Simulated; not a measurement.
# Ir5Th, r2SCAN: a self-consistent calculation at fixed positions

Program: an electronic-structure code (development build), plane waves with its own PAW datasets. The cell matches entry 1522075 of the Crystallography Open Database, at 1.046 times its volume per atom.

## Input

Lengths are in Å, energies in eV and positions fractional. Keys for the starting density, mixing and convergence are left out.

```yaml
crystal:
  lattice:
    - [5.413024, 0.0, 0.0]
    - [-2.706512, 4.687818, 0.0]
    - [0.0, 0.0, 4.332855]
  atoms:
    - { symbol: Ir, position: [0.5, 0.0, 0.5] }
    - { symbol: Ir, position: [0.5, 0.5, 0.5] }
    - { symbol: Ir, position: [0.0, 0.5, 0.5] }
    - { symbol: Ir, position: [0.3333, 0.6667, 0.0] }
    - { symbol: Ir, position: [0.6666, 0.3333, 0.0] }
    - { symbol: Th, position: [0.0, 0.0, 0.0] }
kpoints:
  mp_grid: { grid: [4, 4, 4], shift: [0.0, 0.0, 0.0] }
magnetization:
  spin_polarized: false
scf:
  occupations: { method: fermi_dirac }
  lower_state_search: "off"
hamiltonian:
  pseudopotentials: { kind: paw }
  xc: r2scan
basis:
  ecutwfc: 500
```

## Result

- Free energy: -72990.8809 eV per cell, -12165.1468 eV per atom (its zero depends on the PAW datasets)
- Energy extrapolated to zero smearing: -72990.7851 eV per cell
- Valence electrons: 97
- k-points at the start of the run: 21
- Spin: not polarised

Electrons near each atom are the smooth valence density's integral over a sphere (radii in Å: Ir 1.40, Th 1.40). The spheres may overlap, only waves up to 11 Å⁻¹ are summed, and the values aren't ionic charges.

| Atom | Electrons |
|---|---|
| Ir 1 | 16.11 |
| Ir 2 | 16.11 |
| Ir 3 | 16.11 |
| Ir 4 | 16.14 |
| Ir 5 | 16.14 |
| Th 6 | 8.46 |

Long-wave Fourier components of the smooth valence density, as its integral over the cell times exp(-iG·r), in electrons:

| h k l | d, Å | Re | Im |
|---|---|---|---|
| 0 1 0 | 4.688 | -19.8 | 0.00 |
| 1 0 0 | 4.688 | -19.8 | 0.00 |
| 1 -1 0 | 4.688 | -19.8 | 0.00 |
| 0 0 1 | 4.333 | -6.20 | 0.00 |
| 0 1 1 | 3.182 | 4.19 | 0.00 |
| 0 1 -1 | 3.182 | 4.19 | 0.00 |
| 1 0 1 | 3.182 | 4.19 | 0.00 |
| 1 0 -1 | 3.182 | 4.19 | 0.00 |
| 1 -1 1 | 3.182 | 4.19 | 0.00 |
| 1 -1 -1 | 3.182 | 4.19 | 0.00 |
| 1 1 0 | 2.707 | 11.6 | 0.01 |
| 1 -2 0 | 2.707 | 11.6 | 0.01 |
| 2 -1 0 | 2.707 | 11.6 | 0.01 |
| 0 2 0 | 2.344 | 16.5 | 0.00 |

This state isn't known to be the ground state.
